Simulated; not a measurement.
# YGe2Rh2, LDA: a self-consistent calculation at fixed positions

Program: an electronic-structure code (development build), plane waves with its own PAW datasets. The cell is strained, with displaced atoms. It was generated, and needn't be a real material.

## Input

Lengths are in Å, energies in eV and positions fractional. Keys for the starting density, mixing and convergence are left out.

```yaml
crystal:
  lattice:
    - [0.119947, 4.190711, 0.008702]
    - [4.286453, 0.119947, -0.058677]
    - [2.276185, 2.144505, -5.194862]
  atoms:
    - { symbol: "Y", position: [0.029226, 0.971783, 0.030768] }
    - { symbol: Ge, position: [0.311793, 0.321826, 0.269688] }
    - { symbol: Ge, position: [0.619419, 0.659547, 0.748052] }
    - { symbol: Rh, position: [0.775163, 0.291928, 0.555492] }
    - { symbol: Rh, position: [0.293032, 0.741485, 0.473326] }
kpoints:
  mp_grid: { grid: [5, 5, 4], shift: [0.5, 0.5, 0.0] }
magnetization:
  spin_polarized: false
scf:
  occupations: { method: fermi_dirac }
  lower_state_search: "off"
hamiltonian:
  pseudopotentials: { kind: paw }
  xc: lda
basis:
  ecutwfc: 420
```

## Result

- Free energy: -24737.3470 eV per cell, -4947.4694 eV per atom (its zero depends on the PAW datasets)
- Energy extrapolated to zero smearing: -24737.2881 eV per cell
- Valence electrons: 73
- k-points at the start of the run: 51
- Spin: not polarised

Electrons near each atom are the smooth valence density's integral over a sphere (radii in Å: Y 1.40, Ge 1.40, Rh 1.40). The spheres may overlap, only waves up to 11 Å⁻¹ are summed, and the values aren't ionic charges.

| Atom | Electrons |
|---|---|
| Y 1 | 8.79 |
| Ge 2 | 13.47 |
| Ge 3 | 13.39 |
| Rh 4 | 16.54 |
| Rh 5 | 16.48 |

Long-wave Fourier components of the smooth valence density, as its integral over the cell times exp(-iG·r), in electrons:

| h k l | d, Å | Re | Im |
|---|---|---|---|
| 0 0 1 | 5.168 | -21.4 | 1.03 |
| 0 1 1 | 3.994 | -1.37 | -2.19 |
| 0 1 0 | 3.916 | -8.09 | 1.02 |
| 1 0 0 | 3.887 | -7.02 | -3.62 |
| 1 0 1 | 3.873 | -15.7 | -3.68 |
| 1 1 1 | 3.081 | 4.20 | 11.1 |
| 1 -1 0 | 2.911 | 3.03 | 3.44 |
| 0 1 2 | 2.721 | 3.71 | 1.93 |
| 1 0 -1 | 2.667 | 25.3 | 3.43 |
| 1 1 2 | 2.666 | 23.4 | -8.31 |
| 1 0 2 | 2.653 | 23.6 | -4.43 |
| 0 1 -1 | 2.648 | 18.3 | 3.52 |
| 1 1 0 | 2.628 | 14.7 | -8.15 |
| 0 0 2 | 2.584 | 2.31 | -2.55 |

This state isn't known to be the ground state.
